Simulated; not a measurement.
# BaCoDy2O5, PBE: a self-consistent calculation at fixed positions

Program: an electronic-structure code (development build), plane waves with its own PAW datasets. The cell is a known structure type with other elements put in, at an estimated volume. It was generated, and needn't be a real material.

## Input

Lengths are in Å, energies in eV and positions fractional. Keys for the starting density, mixing and convergence are left out.

```yaml
crystal:
  lattice:
    - [0.0, 5.869949, 0.0]
    - [3.833706, 0.0, 0.0]
    - [1.916853, 2.934975, -5.767324]
  atoms:
    - { symbol: Ba, position: [0.0, 0.0, 0.0] }
    - { symbol: Co, position: [0.5, 0.5, 0.0] }
    - { symbol: Dy, position: [0.7029, 0.2029, 0.5942] }
    - { symbol: Dy, position: [0.2971, 0.7971, 0.4058] }
    - { symbol: O, position: [0.112, 0.352, 0.296] }
    - { symbol: O, position: [0.592, 0.352, 0.296] }
    - { symbol: O, position: [0.888, 0.648, 0.704] }
    - { symbol: O, position: [0.408, 0.648, 0.704] }
    - { symbol: O, position: [0.5, 0.0, 0.0] }
kpoints:
  mp_grid: { grid: [4, 5, 3], shift: [0.0, 0.0, 0.5] }
magnetization:
  spin_polarized: true
  magnetic_field: 338.69
scf:
  occupations: { method: gaussian, width: 0.0138 }
hamiltonian:
  pseudopotentials: { kind: paw }
  xc: pbe
basis:
  ecutwfc: 420
```

## Result

- Free energy: -35134.7646 eV per cell, -3903.8627 eV per atom (its zero depends on the PAW datasets)
- Energy extrapolated to zero smearing: -35134.7641 eV per cell
- Valence electrons: 97
- k-points at the start of the run: 31
- Spin: collinear
- Total spin moment of the cell: about 12.2 μB

Electrons near each atom are the smooth valence density's integral over a sphere (radii in Å: Ba 1.40, Co 1.39, Dy 1.40, O 0.95). The spheres may overlap, only waves up to 11 Å⁻¹ are summed, and the values aren't ionic charges. The spin moments are the program's own, from other spheres that don't overlap.

| Atom | Electrons | Spin moment, μB |
|---|---|---|
| Ba 1 | 7.35 | 0.00 |
| Co 2 | 16.85 | 1.92 |
| Dy 3 | 17.86 | 4.80 |
| Dy 4 | 17.86 | 4.80 |
| O 5 | 5.64 | 0.07 |
| O 6 | 5.64 | 0.07 |
| O 7 | 5.64 | 0.07 |
| O 8 | 5.64 | 0.07 |
| O 9 | 5.74 | 0.12 |

Long-wave Fourier components of the smooth valence density, as the integral over the cell of the density times exp(-iG·r), in electrons:

| h k l | d, Å | Re | Im |
|---|---|---|---|
| 0 0 1 | 5.767 | -6.65 | 0.00 |
| 1 0 0 | 5.231 | -24.5 | 0.00 |
| 1 0 1 | 5.231 | -24.5 | 0.00 |
| 0 1 0 | 3.638 | -7.78 | 0.00 |
| 0 1 1 | 3.638 | -7.78 | 0.00 |
| 1 0 -1 | 3.216 | 7.87 | 0.00 |
| 1 0 2 | 3.216 | 7.87 | 0.00 |
| 1 1 1 | 3.210 | -13.2 | 0.00 |
| 1 -1 0 | 3.210 | -13.2 | 0.00 |
| 2 0 1 | 2.935 | 27.0 | 0.00 |
| 0 0 2 | 2.884 | 14.2 | 0.00 |
| 1 1 0 | 2.805 | 30.4 | 0.00 |
| 1 1 2 | 2.805 | 30.4 | 0.00 |
| 1 -1 1 | 2.805 | 30.4 | 0.00 |

This state isn't known to be the ground state. An open f shell has many self-consistent states, and a run often ends in a higher one.
